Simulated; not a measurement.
# PdMn3N, HSE06: a self-consistent calculation at fixed positions

Program: an electronic-structure code (development build), plane waves with its own PAW datasets. The cell matches entry 1009045 of the Crystallography Open Database, at 1.036 times its volume per atom.

## Input

Lengths are in Å, energies in eV and positions fractional. Keys for the starting density, mixing and convergence are left out.

```yaml
crystal:
  lattice:
    - [4.026108, 0.0, 0.0]
    - [0.0, 4.026108, 0.0]
    - [0.0, 0.0, 4.026108]
  atoms:
    - { symbol: Pd, position: [0.0, 0.0, 0.0], spin: 1.0 }
    - { symbol: Mn, position: [0.0, 0.5, 0.5], spin: 4.5 }
    - { symbol: Mn, position: [0.5, 0.0, 0.5], spin: 4.5 }
    - { symbol: Mn, position: [0.5, 0.5, 0.0], spin: 4.5 }
    - { symbol: "N", position: [0.5, 0.5, 0.5], spin: 0.0 }
kpoints:
  mp_grid: { grid: [3, 3, 3], shift: [0, 0, 0] }
magnetization:
  spin_polarized: true
scf:
  occupations: { method: fermi_dirac }
hamiltonian:
  pseudopotentials: { kind: paw }
  xc: hse06
basis:
  ecutwfc: 420
```

## Result

The hybrid ran on the mesh above. Its free energy and density were then corrected to a 5×5×5 mesh, by adding the change that a PBE run showed between the two meshes.

- Free energy: -19055.8440 eV per cell, -3811.1688 eV per atom (its zero depends on the PAW datasets)
- Valence electrons: 68
- Spin: collinear
- Total spin moment of the cell: about 3.9 μB

Electrons near each atom are the smooth valence density's integral over a sphere (radii in Å: Pd 1.40, Mn 1.40, N 1.02). The spheres may overlap, only waves up to 11 Å⁻¹ are summed, and the values aren't ionic charges. The spin moments are the program's own, from other spheres that don't overlap.

| Atom | Electrons | Spin moment, μB |
|---|---|---|
| Pd 1 | 17.42 | 0.04 |
| Mn 2 | 14.52 | -3.61 |
| Mn 3 | 14.53 | 3.61 |
| Mn 4 | 14.53 | 3.61 |
| N 5 | 5.13 | -0.05 |

Long-wave Fourier components of the smooth valence density, as its integral over the cell times exp(-iG·r), in electrons:

| h k l | d, Å | Re | Im |
|---|---|---|---|
| 0 0 1 | 4.026 | -1.89 | 0.00 |
| 0 1 0 | 4.026 | -1.89 | 0.00 |
| 1 0 0 | 4.026 | -1.93 | 0.00 |
| 0 1 1 | 2.847 | 4.46 | 0.00 |
| 0 1 -1 | 2.847 | 4.46 | 0.00 |
| 1 0 1 | 2.847 | 4.46 | 0.00 |
| 1 0 -1 | 2.847 | 4.46 | 0.00 |
| 1 1 0 | 2.847 | 4.46 | 0.00 |
| 1 -1 0 | 2.847 | 4.46 | 0.00 |
| 1 1 1 | 2.325 | 32.2 | 0.00 |
| 1 1 -1 | 2.325 | 32.2 | 0.00 |
| 1 -1 1 | 2.325 | 32.2 | 0.00 |
| 1 -1 -1 | 2.325 | 32.2 | 0.00 |
| 0 0 2 | 2.013 | 32.4 | 0.00 |

This state isn't known to be the ground state.
